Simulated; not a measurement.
# Co2Ga4O8, a composed functional: a self-consistent calculation at fixed positions

Program: an electronic-structure code (development build), plane waves with its own PAW datasets. The cell is a known structure type with other elements put in, at an estimated volume. It was generated, and needn't be a real material.

## Input

Lengths are in Å, energies in eV and positions fractional. Keys for the starting density, mixing and convergence are left out.

```yaml
crystal:
  lattice:
    - [-7.975772, 0.0, 0.0]
    - [0.0, 0.0, 4.855222]
    - [0.0, 4.382721, 2.427611]
  atoms:
    - { symbol: Co, position: [0.75, 0.9697, 0.0564] }
    - { symbol: Co, position: [0.25, 0.0261, 0.9436] }
    - { symbol: Ga, position: [0.9476, 0.2871, 0.3452] }
    - { symbol: Ga, position: [0.0524, 0.6323, 0.6548] }
    - { symbol: Ga, position: [0.5524, 0.2871, 0.3452] }
    - { symbol: Ga, position: [0.4476, 0.6323, 0.6548] }
    - { symbol: O, position: [0.9405, 0.631, 0.3652] }
    - { symbol: O, position: [0.0595, 0.9962, 0.6348] }
    - { symbol: O, position: [0.5595, 0.631, 0.3652] }
    - { symbol: O, position: [0.4405, 0.9962, 0.6348] }
    - { symbol: O, position: [0.0, 0.3257, 0.0] }
    - { symbol: O, position: [0.5, 0.3257, 0.0] }
    - { symbol: O, position: [0.75, 0.1309, 0.3812] }
    - { symbol: O, position: [0.25, 0.5121, 0.6188] }
kpoints:
  mp_grid: { grid: [3, 4, 4], shift: [0.0, 0.0, 0.5] }
magnetization:
  spin_polarized: false
scf:
  occupations: { method: fermi_dirac }
  lower_state_search: "off"
hamiltonian:
  pseudopotentials: { kind: paw }
  xc: { exchange: r2scan, correlation: pbe }
basis:
  ecutwfc: 500
```

## Result

- Free energy: -29962.9827 eV per cell, -2140.2131 eV per atom (its zero depends on the PAW datasets)
- Energy extrapolated to zero smearing: -29962.7719 eV per cell
- Valence electrons: 134
- k-points at the start of the run: 12
- Spin: not polarised

Electrons near each atom are the smooth valence density's integral over a sphere (radii in Å: Co 1.39, Ga 1.40, O 0.95). The spheres may overlap, only waves up to 11 Å⁻¹ are summed, and the values aren't ionic charges.

| Atom | Electrons |
|---|---|
| Co 1 | 15.83 |
| Co 2 | 15.83 |
| Ga 3 | 14.92 |
| Ga 4 | 14.92 |
| Ga 5 | 14.92 |
| Ga 6 | 14.92 |
| O 7 | 5.94 |
| O 8 | 5.94 |
| O 9 | 5.94 |
| O 10 | 5.94 |
| O 11 | 5.94 |
| O 12 | 5.94 |
| O 13 | 5.93 |
| O 14 | 5.93 |

Long-wave Fourier components of the smooth valence density, as its integral over the cell times exp(-iG·r), in electrons:

| h k l | d, Å | Re | Im |
|---|---|---|---|
| 0 0 1 | 4.383 | -8.27 | 0.00 |
| 0 1 0 | 4.247 | 5.99 | -9.47 |
| 0 1 1 | 4.247 | 5.99 | -9.47 |
| 2 0 0 | 3.988 | 19.7 | 0.00 |
| 1 0 1 | 3.841 | 33.1 | 0.00 |
| 1 0 -1 | 3.841 | -33.1 | 0.00 |
| 1 1 0 | 3.749 | 7.58 | 5.06 |
| 1 1 1 | 3.749 | -7.58 | -5.06 |
| 1 -1 0 | 3.749 | -7.58 | 5.06 |
| 1 -1 -1 | 3.749 | 7.58 | -5.06 |
| 2 0 1 | 2.950 | -31.9 | 0.00 |
| 2 0 -1 | 2.950 | -31.9 | 0.00 |
| 2 1 0 | 2.907 | -37.4 | -3.53 |
| 2 1 1 | 2.907 | -37.4 | -3.53 |

This state isn't known to be the ground state.
